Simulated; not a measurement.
# La2Co2O3Se2, r2SCAN: a self-consistent calculation at fixed positions

Program: an electronic-structure code (development build), plane waves with its own PAW datasets. The cell is strained, with displaced atoms. It was generated, and needn't be a real material.

## Input

Lengths are in Å, energies in eV and positions fractional. Keys for the starting density, mixing and convergence are left out.

```yaml
crystal:
  lattice:
    - [0.002213, 4.015176, 0.009706]
    - [3.99899, 0.002213, 0.003415]
    - [1.992871, 1.986724, -9.066821]
  atoms:
    - { symbol: La, position: [0.679585, 0.683259, 0.637194] }
    - { symbol: La, position: [0.320639, 0.306544, 0.369233] }
    - { symbol: Co, position: [0.992542, 0.502757, 0.996105] }
    - { symbol: Co, position: [0.495214, 0.991988, 0.001163] }
    - { symbol: O, position: [0.261615, 0.752738, 0.494859] }
    - { symbol: O, position: [0.741058, 0.249433, 0.499745] }
    - { symbol: O, position: [0.492448, 0.489543, 0.00186] }
    - { symbol: Se, position: [0.101579, 0.086195, 0.809099] }
    - { symbol: Se, position: [0.905776, 0.902698, 0.185358] }
kpoints:
  mp_grid: { grid: [5, 5, 2], shift: [0.5, 0.0, 0.0] }
magnetization:
  spin_polarized: false
scf:
  occupations: { method: fermi_dirac, width: 0.1317 }
  lower_state_search: "off"
hamiltonian:
  pseudopotentials: { kind: paw }
  xc: r2scan
basis:
  ecutwfc: 500
```

## Result

- Free energy: -35464.5252 eV per cell, -3940.5028 eV per atom (its zero depends on the PAW datasets)
- Energy extrapolated to zero smearing: -35464.3953 eV per cell
- Valence electrons: 106
- k-points at the start of the run: 26
- Spin: not polarised

Electrons near each atom are the smooth valence density's integral over a sphere (radii in Å: La 1.40, Co 1.39, O 0.95, Se 1.40). The spheres may overlap, only waves up to 11 Å⁻¹ are summed, and the values aren't ionic charges.

| Atom | Electrons |
|---|---|
| La 1 | 8.27 |
| La 2 | 8.33 |
| Co 3 | 16.59 |
| Co 4 | 16.60 |
| O 5 | 5.79 |
| O 6 | 5.79 |
| O 7 | 5.71 |
| Se 8 | 15.17 |
| Se 9 | 15.15 |

Long-wave Fourier components of the smooth valence density, as its integral over the cell times exp(-iG·r), in electrons:

| h k l | d, Å | Re | Im |
|---|---|---|---|
| 0 0 1 | 9.073 | 25.5 | 0.46 |
| 0 0 2 | 4.537 | 24.9 | 0.15 |
| 1 0 0 | 3.924 | 9.85 | -0.49 |
| 1 0 1 | 3.916 | 12.2 | 0.49 |
| 0 1 0 | 3.907 | 11.8 | 1.20 |
| 0 1 1 | 3.904 | 10.6 | 1.28 |
| 1 0 -1 | 3.353 | -0.04 | -0.11 |
| 0 1 -1 | 3.338 | -0.42 | 1.34 |
| 1 0 2 | 3.338 | -0.31 | 0.52 |
| 0 1 2 | 3.333 | -0.83 | -0.58 |
| 0 0 3 | 3.024 | 6.87 | -1.46 |
| 1 1 1 | 2.835 | -0.65 | -0.43 |
| 1 -1 0 | 2.832 | -0.72 | -2.07 |
| 1 1 0 | 2.709 | -8.14 | -1.01 |

This state isn't known to be the ground state.
